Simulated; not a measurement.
# SrAu5, r2SCAN: a self-consistent calculation at fixed positions

Program: an electronic-structure code (development build), plane waves with its own PAW datasets. The cell is strained, with displaced atoms. It was generated, and needn't be a real material.

## Input

Lengths are in Å, energies in eV and positions fractional. Keys for the starting density, mixing and convergence are left out.

```yaml
crystal:
  lattice:
    - [2.767035, 4.962949, -0.137434]
    - [-2.948878, 5.067937, -0.171012]
    - [0.027545, -0.146085, 4.632075]
  atoms:
    - { symbol: Sr, position: [0.984086, 0.009767, 0.979508] }
    - { symbol: Au, position: [0.40169, 0.309757, 0.030435] }
    - { symbol: Au, position: [0.600176, 0.716274, 0.938933] }
    - { symbol: Au, position: [0.535038, 0.49981, 0.494408] }
    - { symbol: Au, position: [0.472626, 0.022797, 0.564658] }
    - { symbol: Au, position: [0.015201, 0.482515, 0.517548] }
kpoints:
  mp_grid: { grid: [4, 4, 4], shift: [0.0, 0.5, 0.0] }
magnetization:
  spin_polarized: false
scf:
  occupations: { method: fermi_dirac }
  lower_state_search: "off"
hamiltonian:
  pseudopotentials: { kind: paw }
  xc: r2scan
basis:
  ecutwfc: 500
```

## Result

- Free energy: -69373.8053 eV per cell, -11562.3009 eV per atom (its zero depends on the PAW datasets)
- Energy extrapolated to zero smearing: -69373.7821 eV per cell
- Valence electrons: 105
- k-points at the start of the run: 32
- Spin: not polarised

Electrons near each atom are the smooth valence density's integral over a sphere (radii in Å: Sr 1.40, Au 1.40). The spheres may overlap, only waves up to 11 Å⁻¹ are summed, and the values aren't ionic charges.

| Atom | Electrons |
|---|---|
| Sr 1 | 8.00 |
| Au 2 | 17.97 |
| Au 3 | 18.11 |
| Au 4 | 18.01 |
| Au 5 | 18.10 |
| Au 6 | 17.87 |

Long-wave Fourier components of the smooth valence density, as the integral over the cell of the density times exp(-iG·r), in electrons:

| h k l | d, Å | Re | Im |
|---|---|---|---|
| 0 1 0 | 5.040 | -18.0 | -3.74 |
| 1 1 0 | 5.006 | -19.3 | -2.95 |
| 1 0 0 | 4.887 | -33.7 | 0.10 |
| 0 0 1 | 4.625 | -8.65 | 10.9 |
| 1 1 -1 | 3.507 | 2.69 | 12.9 |
| 0 1 -1 | 3.478 | 18.5 | -2.01 |
| 1 0 -1 | 3.396 | -0.21 | 5.06 |
| 0 1 1 | 3.342 | 5.83 | 7.31 |
| 1 0 1 | 3.324 | -6.58 | -3.70 |
| 1 1 1 | 3.297 | 15.9 | -2.72 |
| 1 2 0 | 2.928 | 15.8 | 1.22 |
| 1 -1 0 | 2.856 | 11.1 | -1.62 |
| 2 1 0 | 2.837 | 11.9 | 6.73 |
| 1 2 -1 | 2.543 | 31.3 | -7.43 |

This state isn't known to be the ground state.
